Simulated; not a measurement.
# S8Dy4Cu4, a composed functional: a self-consistent calculation at fixed positions

Program: an electronic-structure code (development build), plane waves with its own PAW datasets. The cell is a slab in vacuum. It was generated, and needn't be a real material.

## Input

Lengths are in Å, energies in eV and positions fractional. Keys for the starting density, mixing and convergence are left out.

```yaml
crystal:
  lattice:
    - [6.318857, 0.0, 0.0]
    - [0.051883, -3.99558, 0.0]
    - [0.0, 0.0, 23.663403]
  atoms:
    - { symbol: S, position: [0.223791, 0.218589, 0.313497] }
    - { symbol: S, position: [0.732174, 0.732392, 0.261482] }
    - { symbol: S, position: [0.264231, 0.240519, 0.0271] }
    - { symbol: S, position: [0.76746, 0.69595, 0.550348] }
    - { symbol: S, position: [0.757268, 0.214011, 0.409376] }
    - { symbol: S, position: [0.263474, 0.741564, 0.162963] }
    - { symbol: S, position: [0.740968, 0.253592, 0.122548] }
    - { symbol: S, position: [0.234696, 0.71691, 0.451654] }
    - { symbol: Dy, position: [0.491952, 0.230839, 0.220579] }
    - { symbol: Dy, position: [0.991931, 0.709427, 0.353553] }
    - { symbol: Dy, position: [0.987137, 0.177777, 0.510032] }
    - { symbol: Dy, position: [0.506007, 0.749322, 0.06325] }
    - { symbol: Cu, position: [0.37722, 0.218188, 0.400209] }
    - { symbol: Cu, position: [0.887, 0.739589, 0.175115] }
    - { symbol: Cu, position: [0.114886, 0.228206, 0.115476] }
    - { symbol: Cu, position: [0.603352, 0.708417, 0.459741] }
kpoints:
  mp_grid: { grid: [3, 5, 1], shift: [0.5, 0.0, 0.0] }
magnetization:
  spin_polarized: false
scf:
  occupations: { method: fermi_dirac }
  lower_state_search: "off"
hamiltonian:
  pseudopotentials: { kind: paw }
  xc: { exchange: { slater: 0.41, rpbe: 0.59 }, correlation: lda }
basis:
  ecutwfc: 420
```

## Result

- Free energy: -75961.5849 eV per cell, -4747.5991 eV per atom (its zero depends on the PAW datasets)
- Energy extrapolated to zero smearing: -75960.0422 eV per cell
- Valence electrons: 204
- k-points at the start of the run: 8
- Spin: not polarised

Electrons near each atom are the smooth valence density's integral over a sphere (radii in Å: S 1.32, Dy 1.40, Cu 1.40). The spheres may overlap, only waves up to 11 Å⁻¹ are summed, and the values aren't ionic charges.

| Atom | Electrons |
|---|---|
| S 1 | 5.46 |
| S 2 | 5.46 |
| S 3 | 5.35 |
| S 4 | 5.36 |
| S 5 | 5.43 |
| S 6 | 5.45 |
| S 7 | 5.43 |
| S 8 | 5.44 |
| Dy 9 | 17.89 |
| Dy 10 | 17.92 |
| Dy 11 | 17.91 |
| Dy 12 | 17.88 |
| Cu 13 | 18.50 |
| Cu 14 | 18.49 |
| Cu 15 | 18.52 |
| Cu 16 | 18.45 |

Long-wave Fourier components of the smooth valence density, as the integral over the cell of the density times exp(-iG·r), in electrons:

| h k l | d, Å | Re | Im |
|---|---|---|---|
| 0 0 1 | 23.663 | -26.6 | -111 |
| 0 0 2 | 11.832 | 27.7 | -14.0 |
| 0 0 3 | 7.888 | -43.5 | -51.5 |
| 1 0 0 | 6.318 | 0.25 | 0.32 |
| 1 0 1 | 6.104 | -13.1 | -10.7 |
| 1 0 -1 | 6.104 | -5.75 | -13.9 |
| 0 0 4 | 5.916 | -12.2 | 16.9 |
| 1 0 2 | 5.573 | 1.40 | -10.2 |
| 1 0 -2 | 5.573 | -12.0 | 6.17 |
| 1 0 3 | 4.931 | -30.6 | -9.91 |
| 1 0 -3 | 4.931 | 6.91 | -31.5 |
| 0 0 5 | 4.733 | 1.20 | 0.05 |
| 1 0 4 | 4.318 | -32.6 | 1.72 |
| 1 0 -4 | 4.318 | -12.8 | 34.2 |

This state isn't known to be the ground state. Spin polarisation was switched off, and a magnetic state may lie much lower.
